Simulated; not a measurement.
# Si2Ru2Er, r2SCAN: a self-consistent calculation at fixed positions

Program: an electronic-structure code (development build), plane waves with its own PAW datasets. The cell is strained, with displaced atoms. It was generated, and needn't be a real material.

## Input

Lengths are in Å, energies in eV and positions fractional. Keys for the starting density, mixing and convergence are left out.

```yaml
crystal:
  lattice:
    - [0.021744, 3.960334, -0.133312]
    - [4.096709, 0.021744, 0.035501]
    - [2.015962, 2.153507, -4.987844]
  atoms:
    - { symbol: Si, position: [0.416207, 0.420541, 0.24625] }
    - { symbol: Si, position: [0.578396, 0.675285, 0.748761] }
    - { symbol: Ru, position: [0.746327, 0.252535, 0.483284], spin: 2.0 }
    - { symbol: Ru, position: [0.258217, 0.780551, 0.493465], spin: 2.0 }
    - { symbol: Er, position: [0.006389, 0.980606, 0.008398], spin: 3.0 }
kpoints:
  mp_grid: { grid: [5, 5, 4], shift: [0.0, 0.5, 0.5] }
magnetization:
  spin_polarized: true
scf:
  occupations: { method: fermi_dirac }
hamiltonian:
  pseudopotentials: { kind: paw }
  xc: r2scan
basis:
  ecutwfc: 500
```

## Result

- Free energy: -25162.8025 eV per cell, -5032.5605 eV per atom (its zero depends on the PAW datasets)
- Energy extrapolated to zero smearing: -25162.7459 eV per cell
- Valence electrons: 62
- k-points at the start of the run: 50
- Spin: collinear
- Total spin moment of the cell: about 3.0 μB

Electrons near each atom are the smooth valence density's integral over a sphere (radii in Å: Si 1.40, Ru 1.40, Er 1.40). The spheres may overlap, only waves up to 11 Å⁻¹ are summed, and the values aren't ionic charges. The spin moments are the program's own, from other spheres that don't overlap.

| Atom | Electrons | Spin moment, μB |
|---|---|---|
| Si 1 | 4.22 | 0.00 |
| Si 2 | 4.11 | 0.00 |
| Ru 3 | 15.63 | 0.01 |
| Ru 4 | 15.60 | 0.01 |
| Er 5 | 19.88 | 2.94 |

Long-wave Fourier components of the smooth valence density, as its integral over the cell times exp(-iG·r), in electrons:

| h k l | d, Å | Re | Im |
|---|---|---|---|
| 0 0 1 | 4.930 | -8.04 | -2.90 |
| 0 1 0 | 3.807 | 15.9 | 2.58 |
| 0 1 1 | 3.759 | 11.0 | 1.99 |
| 1 0 1 | 3.757 | 16.2 | -1.49 |
| 1 0 0 | 3.588 | 12.2 | -0.68 |
| 1 1 1 | 2.861 | -2.63 | 0.70 |
| 1 -1 0 | 2.828 | -3.00 | -3.28 |
| 1 0 2 | 2.615 | 12.4 | -2.06 |
| 0 1 -1 | 2.586 | 12.7 | 2.11 |
| 0 1 2 | 2.541 | 16.0 | 0.09 |
| 1 -1 1 | 2.519 | 27.8 | -0.24 |
| 1 1 2 | 2.514 | 28.1 | 0.25 |
| 0 0 2 | 2.465 | 26.6 | 0.94 |
| 1 0 -1 | 2.449 | 12.9 | 0.13 |

This state isn't known to be the ground state. An open f shell has many self-consistent states, and a run often ends in a higher one.
